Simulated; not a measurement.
# Bi2Se2Te, RPBE: a self-consistent calculation at fixed positions

Program: an electronic-structure code (development build), plane waves with its own PAW datasets. The cell matches entry 9004849 of the Crystallography Open Database, at 0.971 times its volume per atom.

## Input

Lengths are in Å, energies in eV and positions fractional. Keys for the starting density, mixing and convergence are left out.

```yaml
crystal:
  lattice:
    - [4.142203, 0.0, 0.0]
    - [-2.071102, 3.587259, 0.0]
    - [-2.071102, 1.195753, 9.617606]
  atoms:
    - { symbol: Bi, position: [0.39806, 0.60194, 0.19418] }
    - { symbol: Bi, position: [0.60194, 0.39806, 0.80582] }
    - { symbol: Se, position: [0.2116, 0.7884, 0.6348] }
    - { symbol: Se, position: [0.7884, 0.2116, 0.3652] }
    - { symbol: Te, position: [0.0, 0.0, 0.0] }
kpoints:
  mp_grid: { grid: [5, 5, 2], shift: [0.0, 0.0, 0.0] }
magnetization:
  spin_polarized: false
scf:
  occupations: { method: fermi_dirac }
  lower_state_search: "off"
hamiltonian:
  pseudopotentials: { kind: paw }
  xc: rpbe
basis:
  ecutwfc: 420
```

## Result

- Free energy: -42764.0271 eV per cell, -8552.8054 eV per atom (its zero depends on the PAW datasets)
- Energy extrapolated to zero smearing: -42764.0255 eV per cell
- Valence electrons: 78
- k-points at the start of the run: 18
- Spin: not polarised

Electrons near each atom are the smooth valence density's integral over a sphere (radii in Å: Bi 1.40, Se 1.40, Te 1.40). The spheres may overlap, only waves up to 11 Å⁻¹ are summed, and the values aren't ionic charges.

| Atom | Electrons |
|---|---|
| Bi 1 | 12.74 |
| Bi 2 | 12.74 |
| Se 3 | 14.88 |
| Se 4 | 14.88 |
| Te 5 | 14.28 |

Long-wave Fourier components of the smooth valence density, as its integral over the cell times exp(-iG·r), in electrons:

| h k l | d, Å | Re | Im |
|---|---|---|---|
| 0 0 1 | 9.618 | 4.22 | 0.00 |
| 0 0 2 | 4.809 | -7.80 | 0.00 |
| 0 1 0 | 3.560 | 1.71 | 0.00 |
| 1 0 0 | 3.560 | 1.71 | 0.00 |
| 1 -1 -1 | 3.560 | 1.71 | 0.00 |
| 0 1 1 | 3.481 | -5.33 | 0.00 |
| 1 0 -1 | 3.481 | -5.33 | 0.00 |
| 1 -1 0 | 3.481 | -5.33 | 0.00 |
| 0 1 -1 | 3.212 | 8.84 | 0.00 |
| 1 0 1 | 3.212 | 8.84 | 0.00 |
| 1 -1 -2 | 3.212 | 8.84 | 0.00 |
| 0 0 3 | 3.206 | 14.1 | 0.00 |
| 1 0 -2 | 3.047 | 46.0 | 0.00 |
| 0 1 2 | 3.047 | 46.0 | 0.00 |

This state isn't known to be the ground state.
